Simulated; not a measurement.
# Cr2F6, r2SCAN +U: a self-consistent calculation at fixed positions

Program: an electronic-structure code (development build), plane waves with its own PAW datasets. The cell matches entry 2102658 of the Crystallography Open Database, at 1.046 times its volume per atom.

## Input

Lengths are in Å, energies in eV and positions fractional. Keys for the starting density, mixing and convergence are left out.

```yaml
crystal:
  lattice:
    - [2.35449615, 1.35936593, 4.45768428]
    - [-2.35449615, 1.35936593, 4.45768428]
    - [0.0, -2.71874201, 4.45768428]
  atoms:
    - { symbol: Cr, position: [0.0, 0.0, 0.0] }
    - { symbol: Cr, position: [0.5, 0.5, 0.5] }
    - { symbol: F, position: [0.91, 0.59, 0.25] }
    - { symbol: F, position: [0.25, 0.91, 0.59] }
    - { symbol: F, position: [0.59, 0.25, 0.91] }
    - { symbol: F, position: [0.09, 0.41, 0.75] }
    - { symbol: F, position: [0.75, 0.09, 0.41] }
    - { symbol: F, position: [0.41, 0.75, 0.09] }
kpoints:
  mp_grid: { grid: [5, 5, 5], shift: [0.0, 0.0, 0.0] }
magnetization:
  spin_polarized: true
scf:
  occupations: { method: gaussian, width: 0.0394 }
hamiltonian:
  pseudopotentials: { kind: paw }
  xc: r2scan
  hubbard:
    projectors: all-electron-ortho-atomic
    sites: [{ species: Cr, l: d, u_eff: 3.96 }]
basis:
  ecutwfc: 500
```

## Result

- Free energy: -11627.4719 eV per cell, -1453.4340 eV per atom (its zero depends on the PAW datasets)
- Energy extrapolated to zero smearing: -11627.4719 eV per cell
- Valence electrons: 70
- k-points at the start of the run: 63 (the crystal's symmetry wasn't imposed)
- Spin: collinear
- Total spin moment of the cell: about 6.0 μB

Electrons near each atom are the smooth valence density's integral over a sphere (radii in Å: Cr 1.40, F 0.96). The spheres may overlap, only waves up to 11 Å⁻¹ are summed, and the values aren't ionic charges. The spin moments are the program's own, from other spheres that don't overlap.

| Atom | Electrons | Spin moment, μB |
|---|---|---|
| Cr 1 | 14.11 | 2.44 |
| Cr 2 | 14.11 | 2.44 |
| F 3 | 6.80 | 0.01 |
| F 4 | 6.80 | 0.01 |
| F 5 | 6.80 | 0.01 |
| F 6 | 6.80 | 0.01 |
| F 7 | 6.80 | 0.01 |
| F 8 | 6.80 | 0.01 |

Long-wave Fourier components of the smooth valence density, as its integral over the cell times exp(-iG·r), in electrons:

| h k l | d, Å | Re | Im |
|---|---|---|---|
| 0 1 1 | 3.482 | 20.6 | 0.00 |
| 1 0 1 | 3.482 | 20.6 | 0.00 |
| 1 1 0 | 3.482 | 20.6 | 0.00 |
| 1 1 2 | 2.586 | 15.8 | 0.00 |
| 1 2 1 | 2.586 | 15.8 | 0.00 |
| 2 1 1 | 2.586 | 15.8 | 0.00 |
| 0 1 -1 | 2.354 | 1.42 | 0.00 |
| 1 0 -1 | 2.354 | 1.42 | 0.00 |
| 1 -1 0 | 2.354 | 1.42 | 0.00 |
| 2 2 2 | 2.229 | -12.1 | 0.00 |
| 0 1 2 | 2.082 | 21.7 | 0.00 |
| 1 0 2 | 2.082 | -21.7 | 0.00 |
| 0 2 1 | 2.082 | -21.7 | 0.00 |
| 2 0 1 | 2.082 | 21.7 | 0.00 |

This state isn't known to be the ground state.
